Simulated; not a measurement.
# F6CrMg, r2SCAN with spin-orbit coupling: a self-consistent calculation at fixed positions

Program: an electronic-structure code (development build), plane waves with its own PAW datasets. The cell is a crystal's, with a point defect. It was generated, and needn't be a real material.

## Input

Lengths are in Å, energies in eV and positions fractional. Keys for the starting density, mixing and convergence are left out.

```yaml
crystal:
  lattice:
    - [5.060042, -0.011919, 0.06791]
    - [-2.540343, 4.417478, -0.070625]
    - [0.065321, -2.977447, 4.502563]
  atoms:
    - { symbol: F, position: [0.97439, 0.992734, 0.015269] }
    - { symbol: F, position: [0.194406, 0.948075, 0.767266] }
    - { symbol: F, position: [0.893481, 0.134731, 0.792798] }
    - { symbol: F, position: [0.696705, 0.532049, 0.77113] }
    - { symbol: F, position: [0.73401, 0.10045, 0.248608] }
    - { symbol: F, position: [0.118642, 0.903102, 0.270151] }
    - { symbol: Cr, position: [0.407394, 0.431191, 0.250158], spin: 3, spin_axis: [0.0476, -0.14738, -0.98793] }
    - { symbol: Mg, position: [0.506887, 0.962591, 0.500315] }
kpoints:
  mp_grid: { grid: [4, 5, 4], shift: [0.0, 0.0, 0.0] }
magnetization:
  noncollinear: true
  spin_orbit: true
scf:
  occupations: { method: fermi_dirac }
hamiltonian:
  pseudopotentials: { kind: paw_fr }
  xc: r2scan
basis:
  ecutwfc: 500
```

## Result

- Free energy: -10155.7321 eV per cell, -1269.4665 eV per atom (its zero depends on the PAW datasets)
- Energy extrapolated to zero smearing: -10155.7247 eV per cell
- Valence electrons: 66
- k-points at the start of the run: 80
- Spin: spinor wavefunctions
- Total spin moment of the cell: about (0.1, -0.3, -2.0) μB

Electrons near each atom are the smooth valence density's integral over a sphere (radii in Å: F 0.96, Cr 1.40, Mg 1.40). The spheres may overlap, only waves up to 11 Å⁻¹ are summed, and the values aren't ionic charges. The spin moments are the program's own, under a smooth weight round each atom that overlaps its neighbours', so an atom can show some of a neighbour's spin and they needn't add up to the total.

| Atom | Electrons | Spin moment (x, y, z), μB |
|---|---|---|
| F 1 | 6.55 | -0.04, 0.14, 0.91 |
| F 2 | 6.69 | -0.01, 0.04, 0.30 |
| F 3 | 6.63 | -0.02, 0.06, 0.38 |
| F 4 | 6.66 | -0.02, 0.06, 0.38 |
| F 5 | 6.68 | -0.01, 0.04, 0.26 |
| F 6 | 6.65 | -0.01, 0.03, 0.20 |
| Cr 7 | 12.84 | 0.17, -0.53, -3.56 |
| Mg 8 | 9.62 | 0.01, -0.03, -0.17 |

Long-wave Fourier components of the smooth valence density, as its integral over the cell times exp(-iG·r), in electrons:

| h k l | d, Å | Re | Im |
|---|---|---|---|
| 0 0 1 | 4.476 | 0.37 | -5.64 |
| 0 1 -1 | 4.211 | 1.88 | -5.82 |
| 1 0 0 | 4.183 | -2.23 | 1.13 |
| 1 -1 0 | 4.141 | 9.72 | -2.34 |
| 1 -1 1 | 3.732 | 18.8 | -5.00 |
| 0 1 0 | 3.659 | 17.2 | -3.83 |
| 1 0 -1 | 3.644 | 21.0 | -6.61 |
| 0 1 -2 | 2.693 | 7.69 | 4.91 |
| 1 0 1 | 2.684 | 5.82 | 9.34 |
| 1 -1 -1 | 2.629 | 6.61 | 3.29 |
| 1 -2 1 | 2.547 | 5.55 | 4.77 |
| 1 1 -1 | 2.538 | -8.24 | 4.84 |
| 2 -1 0 | 2.529 | -5.61 | -8.46 |
| 1 -1 2 | 2.324 | -9.13 | 6.45 |

This state isn't known to be the ground state.
